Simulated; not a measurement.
# C2O2N4H8, a composed functional: a self-consistent calculation at fixed positions

Program: an electronic-structure code (development build), plane waves with its own PAW datasets. The cell matches entry 1008776 of the Crystallography Open Database, at 1.025 times its volume per atom.

## Input

Lengths are in Å, energies in eV and positions fractional. Keys for the starting density, mixing and convergence are left out.

```yaml
crystal:
  lattice:
    - [5.70758591, 0.0, 0.0]
    - [0.0, 5.70758591, 0.0]
    - [0.0, 0.0, 4.75077633]
  atoms:
    - { symbol: C, position: [0.0, 0.5, 0.333] }
    - { symbol: C, position: [0.5, 0.0, 0.667] }
    - { symbol: O, position: [0.0, 0.5, 0.5968] }
    - { symbol: O, position: [0.5, 0.0, 0.4032] }
    - { symbol: "N", position: [0.1439, 0.6439, 0.1832] }
    - { symbol: "N", position: [0.6439, 0.8561, 0.8168] }
    - { symbol: "N", position: [0.8561, 0.3561, 0.1832] }
    - { symbol: "N", position: [0.3561, 0.1439, 0.8168] }
    - { symbol: H, position: [0.2522, 0.7522, 0.2839] }
    - { symbol: H, position: [0.7522, 0.7478, 0.7161] }
    - { symbol: H, position: [0.7478, 0.2478, 0.2839] }
    - { symbol: H, position: [0.2478, 0.2522, 0.7161] }
    - { symbol: H, position: [0.1365, 0.6365, 0.9724] }
    - { symbol: H, position: [0.6365, 0.8635, 0.0276] }
    - { symbol: H, position: [0.8635, 0.3635, 0.9724] }
    - { symbol: H, position: [0.3635, 0.1365, 0.0276] }
kpoints:
  mp_grid: { grid: [3, 3, 4], shift: [0.0, 0.0, 0.5] }
magnetization:
  spin_polarized: false
scf:
  occupations: { method: cold, width: 0.0255 }
  lower_state_search: "off"
hamiltonian:
  pseudopotentials: { kind: paw }
  xc:
    exchange: { pbe: { weight: 1.0, kappa: 0.757, mu: 0.2045 } }
    correlation: pbe
basis:
  ecutwfc: 420
```

## Result

- Free energy: -3293.8473 eV per cell, -205.8655 eV per atom (its zero depends on the PAW datasets)
- Energy extrapolated to zero smearing: -3293.8473 eV per cell
- Valence electrons: 48
- k-points at the start of the run: 6
- Spin: not polarised

Electrons near each atom are the smooth valence density's integral over a sphere (radii in Å: C 1.06, O 0.95, N 1.02, H 0.66). The spheres may overlap, only waves up to 11 Å⁻¹ are summed, and the values aren't ionic charges.

| Atom | Electrons |
|---|---|
| C 1 | 5.54 |
| C 2 | 5.54 |
| O 3 | 5.97 |
| O 4 | 5.97 |
| N 5 | 5.64 |
| N 6 | 5.64 |
| N 7 | 5.64 |
| N 8 | 5.64 |
| H 9 | 0.98 |
| H 10 | 0.98 |
| H 11 | 0.98 |
| H 12 | 0.98 |
| H 13 | 0.97 |
| H 14 | 0.97 |
| H 15 | 0.97 |
| H 16 | 0.97 |

Long-wave Fourier components of the smooth valence density, as its integral over the cell times exp(-iG·r), in electrons:

| h k l | d, Å | Re | Im |
|---|---|---|---|
| 0 0 1 | 4.751 | -2.40 | 0.00 |
| 1 1 0 | 4.036 | -23.0 | 0.00 |
| 1 -1 0 | 4.036 | -23.0 | 0.00 |
| 0 1 1 | 3.651 | 0.00 | 7.19 |
| 0 1 -1 | 3.651 | 0.00 | -7.19 |
| 1 0 1 | 3.651 | 0.00 | -7.19 |
| 1 0 -1 | 3.651 | 0.00 | 7.19 |
| 1 1 1 | 3.076 | 6.52 | -9.93 |
| 1 1 -1 | 3.076 | 6.52 | 9.93 |
| 1 -1 1 | 3.076 | 6.52 | 9.93 |
| 1 -1 -1 | 3.076 | 6.52 | -9.93 |
| 0 2 0 | 2.854 | 7.13 | 0.00 |
| 2 0 0 | 2.854 | 7.13 | 0.00 |
| 1 2 0 | 2.553 | -10.6 | 0.00 |

This state isn't known to be the ground state.
